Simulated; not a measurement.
# Te6Cs2Si2, PBE: a self-consistent calculation at fixed positions

Program: an electronic-structure code (development build), plane waves with its own PAW datasets. The cell is a known structure type with other elements put in, then strained and with its atoms displaced. It was generated, and needn't be a real material.

## Input

Lengths are in Å, energies in eV and positions fractional. Keys for the starting density, mixing and convergence are left out.

```yaml
crystal:
  lattice:
    - [7.387229, -0.179891, 0.0338]
    - [-3.849405, 6.375291, 0.090924]
    - [-3.711717, 2.309668, 7.35532]
  atoms:
    - { symbol: Te, position: [0.902203, 0.734909, 0.741133] }
    - { symbol: Te, position: [0.275215, 0.437722, 0.747454] }
    - { symbol: Te, position: [0.56941, 0.107568, 0.736016] }
    - { symbol: Te, position: [0.079469, 0.268643, 0.241457] }
    - { symbol: Te, position: [0.75187, 0.546055, 0.275879] }
    - { symbol: Te, position: [0.460058, 0.912311, 0.262303] }
    - { symbol: Cs, position: [0.358829, 0.688536, 0.994254] }
    - { symbol: Cs, position: [0.677603, 0.333195, 0.004988] }
    - { symbol: Si, position: [0.062312, 0.930944, 0.172845] }
    - { symbol: Si, position: [0.94386, 0.081731, 0.813751] }
kpoints:
  mp_grid: { grid: [3, 3, 3], shift: [0.0, 0.5, 0.5] }
magnetization:
  spin_polarized: false
scf:
  occupations: { method: gaussian, width: 0.0748 }
  lower_state_search: "off"
hamiltonian:
  pseudopotentials: { kind: paw }
  xc: pbe
basis:
  ecutwfc: 420
```

## Result

- Free energy: -54486.2692 eV per cell, -5448.6269 eV per atom (its zero depends on the PAW datasets)
- Energy extrapolated to zero smearing: -54486.2517 eV per cell
- Valence electrons: 122
- k-points at the start of the run: 14
- Spin: not polarised

Electrons near each atom are the smooth valence density's integral over a sphere (radii in Å: Te 1.40, Cs 1.40, Si 1.40). The spheres may overlap, only waves up to 11 Å⁻¹ are summed, and the values aren't ionic charges.

| Atom | Electrons |
|---|---|
| Te 1 | 14.06 |
| Te 2 | 14.14 |
| Te 3 | 14.11 |
| Te 4 | 14.08 |
| Te 5 | 14.10 |
| Te 6 | 14.07 |
| Cs 7 | 6.89 |
| Cs 8 | 6.93 |
| Si 9 | 3.02 |
| Si 10 | 3.12 |

Long-wave Fourier components of the smooth valence density, as its integral over the cell times exp(-iG·r), in electrons:

| h k l | d, Å | Re | Im |
|---|---|---|---|
| 0 0 1 | 7.333 | 12.2 | 0.31 |
| 1 -1 -1 | 6.252 | -6.91 | -1.47 |
| 1 0 0 | 6.035 | -6.28 | 4.61 |
| 0 1 0 | 5.982 | -7.13 | -2.49 |
| 1 -1 0 | 5.577 | -6.47 | 0.51 |
| 0 1 1 | 5.534 | -3.53 | -1.77 |
| 1 0 -1 | 5.361 | -4.43 | -0.16 |
| 1 -1 -2 | 4.218 | -3.90 | -0.46 |
| 1 0 1 | 4.177 | 0.28 | -4.07 |
| 0 1 -1 | 4.067 | -1.49 | -0.96 |
| 1 -2 -1 | 3.720 | -26.1 | 1.29 |
| 2 -1 -1 | 3.690 | -15.4 | -0.14 |
| 0 0 2 | 3.666 | -58.1 | 0.42 |
| 0 1 2 | 3.663 | -3.08 | -0.30 |

This state isn't known to be the ground state.
